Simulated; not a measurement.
# Se2SbZn, a composed functional: a self-consistent calculation at fixed positions

Program: an electronic-structure code (development build), plane waves with its own PAW datasets. The cell is a known structure type with other elements put in, then strained and with its atoms displaced. It was generated, and needn't be a real material.

## Input

Lengths are in Å, energies in eV and positions fractional. Keys for the starting density, mixing and convergence are left out.

```yaml
crystal:
  lattice:
    - [2.106015, 3.554042, 0.095429]
    - [-2.187829, 3.601277, 0.10254]
    - [0.014789, -2.184464, 6.817234]
  atoms:
    - { symbol: Se, position: [0.260494, 0.245296, 0.740133] }
    - { symbol: Se, position: [0.764368, 0.769583, 0.27759] }
    - { symbol: Sb, position: [0.488425, 0.506783, 0.497295] }
    - { symbol: Zn, position: [0.996035, 3.0e-05, 0.997473] }
kpoints:
  mp_grid: { grid: [5, 5, 3], shift: [0.5, 0.5, 0.5] }
magnetization:
  spin_polarized: false
scf:
  occupations: { method: methfessel_paxton, width: 0.0771 }
  lower_state_search: "off"
hamiltonian:
  pseudopotentials: { kind: paw }
  xc: { exchange: slater, correlation: lda }
basis:
  ecutwfc: 420
```

## Result

- Free energy: -20348.5295 eV per cell, -5087.1324 eV per atom (its zero depends on the PAW datasets)
- Energy extrapolated to zero smearing: -20348.5292 eV per cell
- Valence electrons: 59
- k-points at the start of the run: 38
- Spin: not polarised

Electrons near each atom are the smooth valence density's integral over a sphere (radii in Å: Se 1.40, Sb 1.40, Zn 1.40). The spheres may overlap, only waves up to 11 Å⁻¹ are summed, and the values aren't ionic charges.

| Atom | Electrons |
|---|---|
| Se 1 | 14.86 |
| Se 2 | 14.88 |
| Sb 3 | 12.90 |
| Zn 4 | 10.82 |

Long-wave Fourier components of the smooth valence density, as its integral over the cell times exp(-iG·r), in electrons:

| h k l | d, Å | Re | Im |
|---|---|---|---|
| 0 0 1 | 6.875 | -5.61 | 0.16 |
| 0 1 0 | 3.678 | 0.94 | 0.34 |
| 1 0 0 | 3.605 | -0.56 | -0.51 |
| 1 1 -1 | 3.487 | -0.11 | -0.08 |
| 0 1 -1 | 3.462 | -4.83 | -0.94 |
| 0 0 2 | 3.438 | -4.04 | 3.15 |
| 1 1 0 | 3.437 | -4.57 | 3.44 |
| 1 0 -1 | 3.407 | -4.68 | 1.14 |
| 0 1 1 | 3.061 | 38.9 | -2.30 |
| 1 0 1 | 3.014 | 38.6 | -1.77 |
| 1 1 -2 | 2.862 | 37.5 | -0.38 |
| 1 1 1 | 2.780 | 3.97 | -0.82 |
| 0 1 -2 | 2.719 | 3.08 | 0.58 |
| 1 0 -2 | 2.696 | 4.35 | -0.21 |

This state isn't known to be the ground state.
